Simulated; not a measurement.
# Bi2YIPd4, r2SCAN: a self-consistent calculation at fixed positions

Program: an electronic-structure code (development build), plane waves with its own PAW datasets. The cell is a known structure type with other elements put in, at an estimated volume. It was generated, and needn't be a real material.

## Input

Lengths are in Å, energies in eV and positions fractional. Keys for the starting density, mixing and convergence are left out.

```yaml
crystal:
  lattice:
    - [4.13733457, 0.0, 0.0]
    - [0.0, 4.13733457, 0.0]
    - [0.0, 0.0, 10.13926567]
  atoms:
    - { symbol: Bi, position: [0.5, 0.5, 0.7414] }
    - { symbol: Bi, position: [0.5, 0.5, 0.2586] }
    - { symbol: "Y", position: [0.0, 0.0, 0.0] }
    - { symbol: I, position: [0.0, 0.0, 0.5] }
    - { symbol: Pd, position: [0.5, 0.0, 0.858] }
    - { symbol: Pd, position: [0.0, 0.5, 0.858] }
    - { symbol: Pd, position: [0.5, 0.0, 0.142] }
    - { symbol: Pd, position: [0.0, 0.5, 0.142] }
kpoints:
  mp_grid: { grid: [4, 4, 2], shift: [0.5, 0.5, 0.5] }
magnetization:
  spin_polarized: false
scf:
  occupations: { method: fermi_dirac }
  lower_state_search: "off"
hamiltonian:
  pseudopotentials: { kind: paw }
  xc: r2scan
basis:
  ecutwfc: 500
```

## Result

- Free energy: -64147.5312 eV per cell, -8018.4414 eV per atom (its zero depends on the PAW datasets)
- Energy extrapolated to zero smearing: -64147.4269 eV per cell
- Valence electrons: 130
- k-points at the start of the run: 3
- Spin: not polarised

Electrons near each atom are the smooth valence density's integral over a sphere (radii in Å: Bi 1.40, Y 1.40, I 1.40, Pd 1.40). The spheres may overlap, only waves up to 11 Å⁻¹ are summed, and the values aren't ionic charges.

| Atom | Electrons |
|---|---|
| Bi 1 | 13.43 |
| Bi 2 | 13.43 |
| Y 3 | 9.73 |
| I 4 | 15.05 |
| Pd 5 | 17.95 |
| Pd 6 | 17.95 |
| Pd 7 | 17.95 |
| Pd 8 | 17.95 |

Long-wave Fourier components of the smooth valence density, as its integral over the cell times exp(-iG·r), in electrons:

| h k l | d, Å | Re | Im |
|---|---|---|---|
| 0 0 1 | 10.139 | 35.7 | 0.00 |
| 0 0 2 | 5.070 | -13.9 | 0.00 |
| 0 1 0 | 4.137 | -0.84 | 0.00 |
| 1 0 0 | 4.137 | -0.84 | 0.00 |
| 0 1 1 | 3.831 | -4.37 | 0.00 |
| 0 1 -1 | 3.831 | -4.37 | 0.00 |
| 1 0 1 | 3.831 | -4.37 | 0.00 |
| 1 0 -1 | 3.831 | -4.37 | 0.00 |
| 0 0 3 | 3.380 | -47.8 | 0.00 |
| 0 1 2 | 3.205 | 33.1 | 0.00 |
| 0 1 -2 | 3.205 | 33.1 | 0.00 |
| 1 0 2 | 3.205 | 33.1 | 0.00 |
| 1 0 -2 | 3.205 | 33.1 | 0.00 |
| 1 1 0 | 2.925 | -15.4 | 0.00 |

This state isn't known to be the ground state.
